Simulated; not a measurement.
# IrCs2Br6, r2SCAN: a self-consistent calculation at fixed positions

Program: an electronic-structure code (development build), plane waves with its own PAW datasets. The cell is a known structure type with other elements put in, at an estimated volume. It was generated, and needn't be a real material.

## Input

Lengths are in Å, energies in eV and positions fractional. Keys for the starting density, mixing and convergence are left out.

```yaml
crystal:
  lattice:
    - [0.0, 5.60022862, 5.60022862]
    - [5.60022862, 0.0, 5.60022862]
    - [5.60022862, 5.60022862, 0.0]
  atoms:
    - { symbol: Ir, position: [0.0, 0.0, 0.0], spin: 5.0 }
    - { symbol: Cs, position: [0.25, 0.25, 0.25] }
    - { symbol: Cs, position: [0.75, 0.75, 0.75] }
    - { symbol: Br, position: [0.782110928, 0.217889072, 0.217889072] }
    - { symbol: Br, position: [0.217889072, 0.782110928, 0.782110928] }
    - { symbol: Br, position: [0.217889072, 0.782110928, 0.217889072] }
    - { symbol: Br, position: [0.782110928, 0.217889072, 0.782110928] }
    - { symbol: Br, position: [0.217889072, 0.217889072, 0.782110928] }
    - { symbol: Br, position: [0.782110928, 0.782110928, 0.217889072] }
kpoints:
  mp_grid: { grid: [3, 3, 3], shift: [0.0, 0.0, 0.0] }
magnetization:
  spin_polarized: true
scf:
  occupations: { method: fermi_dirac }
hamiltonian:
  pseudopotentials: { kind: paw }
  xc: r2scan
basis:
  ecutwfc: 500
```

## Result

- Free energy: -40088.1002 eV per cell, -4454.2334 eV per atom (its zero depends on the PAW datasets)
- Energy extrapolated to zero smearing: -40088.0059 eV per cell
- Valence electrons: 77
- k-points at the start of the run: 4
- Spin: collinear
- Total spin moment of the cell: about 0.9 μB

Electrons near each atom are the smooth valence density's integral over a sphere (radii in Å: Ir 1.40, Cs 1.40, Br 1.40). The spheres may overlap, only waves up to 11 Å⁻¹ are summed, and the values aren't ionic charges. The spin moments are the program's own, from other spheres that don't overlap.

| Atom | Electrons | Spin moment, μB |
|---|---|---|
| Ir 1 | 16.05 | 0.50 |
| Cs 2 | 6.67 | 0.00 |
| Cs 3 | 6.67 | 0.00 |
| Br 4 | 6.14 | 0.03 |
| Br 5 | 6.14 | 0.03 |
| Br 6 | 6.14 | 0.03 |
| Br 7 | 6.14 | 0.03 |
| Br 8 | 6.14 | 0.03 |
| Br 9 | 6.14 | 0.03 |

Long-wave Fourier components of the smooth valence density, as its integral over the cell times exp(-iG·r), in electrons:

| h k l | d, Å | Re | Im |
|---|---|---|---|
| 0 0 1 | 6.467 | 21.9 | 0.00 |
| 0 1 0 | 6.467 | 21.9 | 0.00 |
| 1 0 0 | 6.467 | 21.9 | 0.00 |
| 1 1 1 | 6.467 | 21.9 | 0.00 |
| 0 1 1 | 5.600 | 13.5 | 0.00 |
| 1 0 1 | 5.600 | 13.5 | 0.00 |
| 1 1 0 | 5.600 | 13.5 | 0.00 |
| 0 1 -1 | 3.960 | 14.1 | 0.00 |
| 1 0 -1 | 3.960 | 14.1 | 0.00 |
| 1 1 2 | 3.960 | 14.1 | 0.00 |
| 1 2 1 | 3.960 | 14.1 | 0.00 |
| 1 -1 0 | 3.960 | 14.1 | 0.00 |
| 2 1 1 | 3.960 | 14.1 | 0.00 |
| 1 1 -1 | 3.377 | 9.68 | 0.00 |

This state isn't known to be the ground state.
